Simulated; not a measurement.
# Hf2Si2Se2, PBE: a self-consistent calculation at fixed positions

Program: an electronic-structure code (development build), plane waves with its own PAW datasets. The cell is disordered. It was generated, and needn't be a real material.

## Input

Lengths are in Å, energies in eV and positions fractional. Keys for the starting density, mixing and convergence are left out.

```yaml
crystal:
  lattice:
    - [5.164206, -0.228184, -0.519964]
    - [0.443393, 3.907547, -0.141374]
    - [0.026377, 0.029512, 5.522879]
  atoms:
    - { symbol: Hf, position: [0.828059, 0.807189, 0.964177] }
    - { symbol: Hf, position: [0.398637, 0.322509, 0.720145] }
    - { symbol: Si, position: [0.855274, 0.442382, 0.538336] }
    - { symbol: Si, position: [0.050138, 0.921186, 0.425011] }
    - { symbol: Se, position: [0.496092, 0.798018, 0.367387] }
    - { symbol: Se, position: [0.234126, 0.331441, 0.188466] }
kpoints:
  mp_grid: { grid: [4, 5, 4], shift: [0.0, 0.0, 0.5] }
magnetization:
  spin_polarized: false
scf:
  occupations: { method: fermi_dirac }
  lower_state_search: "off"
hamiltonian:
  pseudopotentials: { kind: paw }
  xc: pbe
basis:
  ecutwfc: 420
```

## Result

- Free energy: -43650.5102 eV per cell, -7275.0850 eV per atom (its zero depends on the PAW datasets)
- Energy extrapolated to zero smearing: -43650.4526 eV per cell
- Valence electrons: 92
- k-points at the start of the run: 40
- Spin: not polarised

Electrons near each atom are the smooth valence density's integral over a sphere (radii in Å: Hf 1.40, Si 1.40, Se 1.40). The spheres may overlap, only waves up to 11 Å⁻¹ are summed, and the values aren't ionic charges.

| Atom | Electrons |
|---|---|
| Hf 1 | 23.83 |
| Hf 2 | 23.96 |
| Si 3 | 3.73 |
| Si 4 | 3.86 |
| Se 5 | 15.39 |
| Se 6 | 15.31 |

Long-wave Fourier components of the smooth valence density, as its integral over the cell times exp(-iG·r), in electrons:

| h k l | d, Å | Re | Im |
|---|---|---|---|
| 0 0 1 | 5.496 | 8.58 | 3.39 |
| 1 0 0 | 5.159 | -15.7 | -6.37 |
| 1 0 -1 | 3.951 | 23.0 | 20.4 |
| 0 1 0 | 3.924 | -4.32 | 1.94 |
| 1 0 1 | 3.597 | 13.4 | 7.54 |
| 1 1 0 | 3.233 | -27.9 | 24.1 |
| 0 1 -1 | 3.229 | -7.99 | 13.2 |
| 0 1 1 | 3.159 | 14.7 | 3.82 |
| 1 -1 0 | 3.024 | 37.9 | 4.82 |
| 1 1 -1 | 2.887 | 9.80 | 13.4 |
| 0 0 2 | 2.748 | -7.68 | 4.38 |
| 1 1 1 | 2.696 | -33.1 | 22.4 |
| 1 -1 -1 | 2.692 | -1.82 | -15.9 |
| 1 -1 1 | 2.609 | 37.3 | 7.49 |

This state isn't known to be the ground state.
